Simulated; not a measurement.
# P2Cr2Hf2, a composed functional: a self-consistent calculation at fixed positions

Program: an electronic-structure code (development build), plane waves with its own PAW datasets. The cell is a known structure type with other elements put in, at an estimated volume. It was generated, and needn't be a real material.

## Input

Lengths are in Å, energies in eV and positions fractional. Keys for the starting density, mixing and convergence are left out.

```yaml
crystal:
  lattice:
    - [0.0, 6.619616, 0.0]
    - [-1.910919, 3.309808, 6.19703]
    - [1.910919, 3.309808, 6.19703]
  atoms:
    - { symbol: P, position: [0.22035, 0.11305, 0.11295] }
    - { symbol: P, position: [0.72035, 0.61305, 0.61295] }
    - { symbol: Cr, position: [0.01785, 0.31555, 0.31545], spin: -3.0 }
    - { symbol: Cr, position: [0.51785, 0.81555, 0.81545], spin: 3.0 }
    - { symbol: Hf, position: [0.0, 0.0, 0.0] }
    - { symbol: Hf, position: [0.5, 0.5, 0.5] }
kpoints:
  mp_grid: { grid: [3, 5, 5], shift: [0.5, 0.0, 0.0] }
magnetization:
  spin_polarized: true
scf:
  occupations: { method: cold, width: 0.1366 }
hamiltonian:
  pseudopotentials: { kind: paw }
  xc: { exchange: r2scan, correlation: pbesol }
basis:
  ecutwfc: 500
```

## Result

- Free energy: -39785.5401 eV per cell, -6630.9234 eV per atom (its zero depends on the PAW datasets)
- Energy extrapolated to zero smearing: -39785.5431 eV per cell
- Valence electrons: 90
- k-points at the start of the run: 38
- Spin: collinear
- Total spin moment of the cell: about 0.0 μB

Electrons near each atom are the smooth valence density's integral over a sphere (radii in Å: P 1.39, Cr 1.40, Hf 1.40). The spheres may overlap, only waves up to 11 Å⁻¹ are summed, and the values aren't ionic charges. The spin moments are the program's own, from other spheres that don't overlap.

| Atom | Electrons | Spin moment, μB |
|---|---|---|
| P 1 | 4.69 | 0.07 |
| P 2 | 4.69 | -0.07 |
| Cr 3 | 12.82 | -3.78 |
| Cr 4 | 12.82 | 3.78 |
| Hf 5 | 23.75 | -0.02 |
| Hf 6 | 23.75 | 0.02 |

Long-wave Fourier components of the smooth valence density, as its integral over the cell times exp(-iG·r), in electrons:

| h k l | d, Å | Re | Im |
|---|---|---|---|
| 0 1 1 | 6.197 | 30.5 | 10.4 |
| 1 1 0 | 3.310 | 24.5 | -21.1 |
| 1 0 1 | 3.310 | 24.5 | -21.1 |
| 2 1 1 | 3.310 | 24.4 | 21.0 |
| 0 2 2 | 3.099 | 29.8 | -20.4 |
| 1 0 -1 | 2.920 | 31.2 | 15.4 |
| 1 1 2 | 2.920 | 48.7 | 5.20 |
| 1 2 1 | 2.920 | 48.7 | 5.20 |
| 1 -1 0 | 2.920 | 31.2 | 15.4 |
| 2 0 0 | 2.920 | 48.7 | -5.11 |
| 2 2 2 | 2.920 | 31.2 | -15.5 |
| 1 2 3 | 2.262 | 15.5 | 9.72 |
| 1 3 2 | 2.262 | 15.5 | 9.73 |
| 1 -1 -2 | 2.262 | 42.6 | -5.83 |

This state isn't known to be the ground state.
